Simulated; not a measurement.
# LaI2, a composed functional: a self-consistent calculation at fixed positions

Program: an electronic-structure code (development build), plane waves with its own PAW datasets. The cell is strained, with displaced atoms. It was generated, and needn't be a real material.

## Input

Lengths are in Å, energies in eV and positions fractional. Keys for the starting density, mixing and convergence are left out.

```yaml
crystal:
  lattice:
    - [0.011499, 3.96405, 0.110443]
    - [3.681214, 0.011499, -0.033023]
    - [1.90517, 1.791077, -6.793861]
  atoms:
    - { symbol: La, position: [0.998018, 0.006053, 0.004037] }
    - { symbol: I, position: [0.382902, 0.360739, 0.265773] }
    - { symbol: I, position: [0.649041, 0.664819, 0.72257] }
kpoints:
  mp_grid: { grid: [5, 5, 3], shift: [0.5, 0.0, 0.5] }
magnetization:
  spin_polarized: false
scf:
  occupations: { method: fermi_dirac }
  lower_state_search: "off"
hamiltonian:
  pseudopotentials: { kind: paw }
  xc:
    exchange: { pbe: { weight: 1.0, kappa: 0.846, mu: 0.1231 } }
    correlation: pbesol
basis:
  ecutwfc: 420
```

## Result

- Free energy: -21029.9345 eV per cell, -7009.9782 eV per atom (its zero depends on the PAW datasets)
- Energy extrapolated to zero smearing: -21029.9132 eV per cell
- Valence electrons: 45
- k-points at the start of the run: 38
- Spin: not polarised

Electrons near each atom are the smooth valence density's integral over a sphere (radii in Å: La 1.40, I 1.40). The spheres may overlap, only waves up to 11 Å⁻¹ are summed, and the values aren't ionic charges.

| Atom | Electrons |
|---|---|
| La 1 | 8.27 |
| I 2 | 15.17 |
| I 3 | 15.15 |

Long-wave Fourier components of the smooth valence density, as its integral over the cell times exp(-iG·r), in electrons:

| h k l | d, Å | Re | Im |
|---|---|---|---|
| 0 0 1 | 6.824 | 4.66 | -0.36 |
| 1 0 0 | 3.861 | -10.6 | 1.72 |
| 1 0 1 | 3.746 | -9.93 | 0.92 |
| 0 1 1 | 3.570 | -11.8 | 0.41 |
| 0 1 0 | 3.538 | -8.19 | 0.88 |
| 0 0 2 | 3.412 | -16.5 | -1.85 |
| 1 0 -1 | 3.074 | 21.1 | -2.16 |
| 1 0 2 | 2.906 | 20.4 | -0.60 |
| 0 1 2 | 2.887 | 18.8 | -0.44 |
| 0 1 -1 | 2.837 | 20.6 | -2.04 |
| 1 1 1 | 2.705 | 21.3 | -2.78 |
| 1 -1 0 | 2.687 | 21.2 | -0.20 |
| 1 -1 -1 | 2.545 | 2.52 | 0.23 |
| 1 1 0 | 2.537 | -0.89 | 0.60 |

This state isn't known to be the ground state.
